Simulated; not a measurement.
# Rh12Lu4B4, r2SCAN: a self-consistent calculation at fixed positions

Program: an electronic-structure code (development build), plane waves with its own PAW datasets. The cell is strained, with displaced atoms. It was generated, and needn't be a real material.

## Input

Lengths are in Å, energies in eV and positions fractional. Keys for the starting density, mixing and convergence are left out.

```yaml
crystal:
  lattice:
    - [4.113785, 4.147909, -4.06577]
    - [-3.99967, 3.940339, 3.972316]
    - [4.016435, 0.01033, 3.978751]
  atoms:
    - { symbol: Rh, position: [0.38462, 0.138881, 0.759613] }
    - { symbol: Rh, position: [0.880331, 0.640898, 0.752753] }
    - { symbol: Rh, position: [0.125794, 0.375617, 0.249237] }
    - { symbol: Rh, position: [0.62438, 0.884993, 0.258202] }
    - { symbol: Rh, position: [0.995667, 0.02911, 0.497311] }
    - { symbol: Rh, position: [0.480269, 0.488049, 0.479503] }
    - { symbol: Rh, position: [0.751621, 0.221406, 0.974261] }
    - { symbol: Rh, position: [0.232054, 0.755038, 0.009963] }
    - { symbol: Rh, position: [0.385063, 0.116873, 0.230751] }
    - { symbol: Rh, position: [0.861376, 0.635985, 0.299596] }
    - { symbol: Rh, position: [0.129227, 0.368432, 0.746298] }
    - { symbol: Rh, position: [0.635913, 0.877785, 0.749693] }
    - { symbol: Lu, position: [0.00067, 0.984085, 0.000722] }
    - { symbol: Lu, position: [0.476366, 0.50668, 0.004138] }
    - { symbol: Lu, position: [0.751105, 0.268941, 0.498228] }
    - { symbol: Lu, position: [0.218799, 0.736958, 0.484317] }
    - { symbol: B, position: [0.254567, 0.250152, 0.505656] }
    - { symbol: B, position: [0.743977, 0.758876, 0.490717] }
    - { symbol: B, position: [0.487104, 0.998296, 0.006524] }
    - { symbol: B, position: [0.016256, 0.518415, 0.008029] }
kpoints:
  mp_grid: { grid: [3, 3, 3], shift: [0.0, 0.0, 0.0] }
magnetization:
  spin_polarized: false
scf:
  occupations: { method: tetrahedron }
  lower_state_search: "off"
hamiltonian:
  pseudopotentials: { kind: paw }
  xc: r2scan
basis:
  ecutwfc: 500
```

## Result

- Free energy: -136595.7307 eV per cell, -6829.7865 eV per atom (its zero depends on the PAW datasets)
- Valence electrons: 316
- k-points at the start of the run: 14
- Spin: not polarised

Electrons near each atom are the smooth valence density's integral over a sphere (radii in Å: Rh 1.40, Lu 1.40, B 1.15). The spheres may overlap, only waves up to 11 Å⁻¹ are summed, and the values aren't ionic charges.

| Atom | Electrons |
|---|---|
| Rh 1 | 16.81 |
| Rh 2 | 16.77 |
| Rh 3 | 16.84 |
| Rh 4 | 16.84 |
| Rh 5 | 16.81 |
| Rh 6 | 16.85 |
| Rh 7 | 16.67 |
| Rh 8 | 17.02 |
| Rh 9 | 16.95 |
| Rh 10 | 17.05 |
| Rh 11 | 16.84 |
| Rh 12 | 16.78 |
| Lu 13 | 23.23 |
| Lu 14 | 23.14 |
| Lu 15 | 23.20 |
| Lu 16 | 23.18 |
| B 17 | 4.09 |
| B 18 | 4.37 |
| B 19 | 4.25 |
| B 20 | 3.71 |

Long-wave Fourier components of the smooth valence density, as its integral over the cell times exp(-iG·r), in electrons:

| h k l | d, Å | Re | Im |
|---|---|---|---|
| 1 0 0 | 6.713 | 5.15 | -2.63 |
| 0 1 0 | 6.487 | 1.26 | 0.04 |
| 1 -1 0 | 5.707 | 2.62 | 1.57 |
| 0 0 1 | 5.653 | -2.68 | -3.23 |
| 1 0 1 | 4.342 | -11.0 | -4.23 |
| 1 0 -1 | 4.307 | -1.60 | -11.2 |
| 0 1 -1 | 4.267 | 5.36 | 0.88 |
| 0 1 1 | 4.257 | 16.1 | 3.18 |
| 1 1 0 | 4.042 | 18.3 | 16.7 |
| 1 -1 1 | 4.035 | 19.5 | 5.27 |
| 1 -1 -1 | 3.998 | 18.7 | 1.77 |
| 2 -1 0 | 3.492 | -4.25 | -4.22 |
| 1 -2 0 | 3.396 | -8.45 | -4.09 |
| 2 0 0 | 3.357 | -0.12 | -0.73 |

This state isn't known to be the ground state.
